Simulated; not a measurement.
# Mg2Tb2O6P2, r2SCAN: a self-consistent calculation at fixed positions

Program: an electronic-structure code (development build), plane waves with its own PAW datasets. The cell is a known structure type with other elements put in, at an estimated volume. It was generated, and needn't be a real material.

## Input

Lengths are in Å, energies in eV and positions fractional. Keys for the starting density, mixing and convergence are left out.

```yaml
crystal:
  lattice:
    - [5.395461, 0.0, 0.0]
    - [2.697731, -4.735937, 0.0]
    - [1.002109, 0.0, -5.864927]
  atoms:
    - { symbol: Mg, position: [0.0, 0.0, 0.0] }
    - { symbol: Mg, position: [0.0, 0.0, 0.5] }
    - { symbol: Tb, position: [0.336, 0.328, 0.75] }
    - { symbol: Tb, position: [0.664, 0.672, 0.25] }
    - { symbol: O, position: [0.81533, 0.82252, 0.79396] }
    - { symbol: O, position: [0.36215, 0.82252, 0.70604] }
    - { symbol: O, position: [0.18467, 0.17748, 0.20604] }
    - { symbol: O, position: [0.63785, 0.17748, 0.29396] }
    - { symbol: O, position: [0.8206, 0.3588, 0.75] }
    - { symbol: O, position: [0.1794, 0.6412, 0.25] }
    - { symbol: P, position: [0.6698, 0.6604, 0.75] }
    - { symbol: P, position: [0.3302, 0.3396, 0.25] }
kpoints:
  mp_grid: { grid: [4, 4, 3], shift: [0.0, 0.5, 0.0] }
magnetization:
  spin_polarized: false
scf:
  occupations: { method: gaussian, width: 0.0215 }
  lower_state_search: standard
hamiltonian:
  pseudopotentials: { kind: paw }
  xc: r2scan
basis:
  ecutwfc: 500
```

## Result

- Free energy: -28686.8122 eV per cell, -2390.5677 eV per atom (its zero depends on the PAW datasets)
- Energy extrapolated to zero smearing: -28686.8101 eV per cell
- Valence electrons: 104
- k-points at the start of the run: 16
- Spin: not polarised

Electrons near each atom are the smooth valence density's integral over a sphere (radii in Å: Mg 1.40, Tb 1.40, O 0.95, P 1.39). The spheres may overlap, only waves up to 11 Å⁻¹ are summed, and the values aren't ionic charges.

| Atom | Electrons |
|---|---|
| Mg 1 | 9.09 |
| Mg 2 | 9.09 |
| Tb 3 | 16.94 |
| Tb 4 | 16.94 |
| O 5 | 5.97 |
| O 6 | 5.97 |
| O 7 | 5.97 |
| O 8 | 5.97 |
| O 9 | 6.06 |
| O 10 | 6.06 |
| P 11 | 9.71 |
| P 12 | 9.71 |

Long-wave Fourier components of the smooth valence density, as its integral over the cell times exp(-iG·r), in electrons:

| h k l | d, Å | Re | Im |
|---|---|---|---|
| 0 1 0 | 4.736 | 1.49 | 0.00 |
| 1 0 0 | 4.637 | -0.18 | 0.00 |
| 1 1 0 | 4.637 | -0.18 | 0.00 |
| 1 0 1 | 3.929 | 11.0 | 0.00 |
| 1 1 1 | 3.929 | -11.0 | 0.00 |
| 0 1 1 | 3.685 | 10.1 | 0.00 |
| 0 1 -1 | 3.685 | -10.1 | 0.00 |
| 1 0 -1 | 3.403 | -5.76 | 0.00 |
| 1 1 -1 | 3.403 | 5.76 | 0.00 |
| 0 0 2 | 2.933 | -35.1 | 0.00 |
| 1 2 0 | 2.715 | 30.4 | 0.00 |
| 1 -1 0 | 2.715 | 30.4 | 0.00 |
| 1 0 2 | 2.661 | 16.1 | 0.00 |
| 1 1 2 | 2.661 | 16.1 | 0.00 |

This state isn't known to be the ground state.
